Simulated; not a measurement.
# NiF3Tl, PBE +U: a self-consistent calculation at fixed positions

Program: an electronic-structure code (development build), plane waves with its own PAW datasets. The cell is a known structure type with other elements put in, at an estimated volume. It was generated, and needn't be a real material.

## Input

Lengths are in Å, energies in eV and positions fractional. Keys for the starting density, mixing and convergence are left out.

```yaml
crystal:
  lattice:
    - [3.98874494, 0.0, 0.0]
    - [0.0, 3.98874494, 0.0]
    - [0.0, 0.0, 3.98874494]
  atoms:
    - { symbol: Ni, position: [0.0, 0.0, 0.0], spin: -0.06 }
    - { symbol: F, position: [0.5, 0.0, 0.0] }
    - { symbol: F, position: [0.0, 0.5, 0.0] }
    - { symbol: F, position: [0.0, 0.0, 0.5] }
    - { symbol: Tl, position: [0.5, 0.5, 0.5] }
kpoints:
  mp_grid: { grid: [5, 5, 5], shift: [0.0, 0.0, 0.0] }
magnetization:
  spin_polarized: true
scf:
  occupations: { method: fermi_dirac }
  lower_state_search: "off"
hamiltonian:
  pseudopotentials: { kind: paw }
  xc: pbe
  hubbard:
    projectors: all-electron-ortho-atomic
    sites: [{ species: Ni, l: d, u_eff: 5.79 }]
basis:
  ecutwfc: 420
```

## Result

- Free energy: -19708.2081 eV per cell, -3941.6416 eV per atom (its zero depends on the PAW datasets)
- Valence electrons: 52
- Spin: collinear
- Total spin moment of the cell: about -2.0 μB

Electrons near each atom are the smooth valence density's integral over a sphere (radii in Å: Ni 1.38, F 0.96, Tl 1.40). The spheres may overlap, only waves up to 11 Å⁻¹ are summed, and the values aren't ionic charges. The spin moments are the program's own, from other spheres that don't overlap.

| Atom | Electrons | Spin moment, μB |
|---|---|---|
| Ni 1 | 17.61 | -1.76 |
| F 2 | 6.74 | -0.05 |
| F 3 | 6.74 | -0.05 |
| F 4 | 6.74 | -0.05 |
| Tl 5 | 11.18 | 0.00 |

Eigenvalues of the Hubbard occupation matrices (spin up; spin down):

- Ni 1 3d: 0.09 0.09 1.00 1.00 1.00; 1.00 1.00 1.00 1.00 1.00

Long-wave Fourier components of the smooth valence density, as its integral over the cell times exp(-iG·r), in electrons:

| h k l | d, Å | Re | Im |
|---|---|---|---|
| 0 0 1 | 3.989 | 12.2 | 0.00 |
| 0 1 0 | 3.989 | 12.2 | 0.00 |
| 1 0 0 | 3.989 | 12.2 | 0.00 |
| 0 1 1 | 2.821 | 14.2 | 0.00 |
| 0 1 -1 | 2.821 | 14.2 | 0.00 |
| 1 0 1 | 2.821 | 14.2 | 0.00 |
| 1 0 -1 | 2.821 | 14.2 | 0.00 |
| 1 1 0 | 2.821 | 14.2 | 0.00 |
| 1 -1 0 | 2.821 | 14.2 | 0.00 |
| 1 1 1 | 2.303 | -7.08 | 0.00 |
| 1 1 -1 | 2.303 | -7.08 | 0.00 |
| 1 -1 1 | 2.303 | -7.08 | 0.00 |
| 1 -1 -1 | 2.303 | -7.08 | 0.00 |
| 0 0 2 | 1.994 | 26.2 | 0.00 |

This state isn't known to be the ground state.
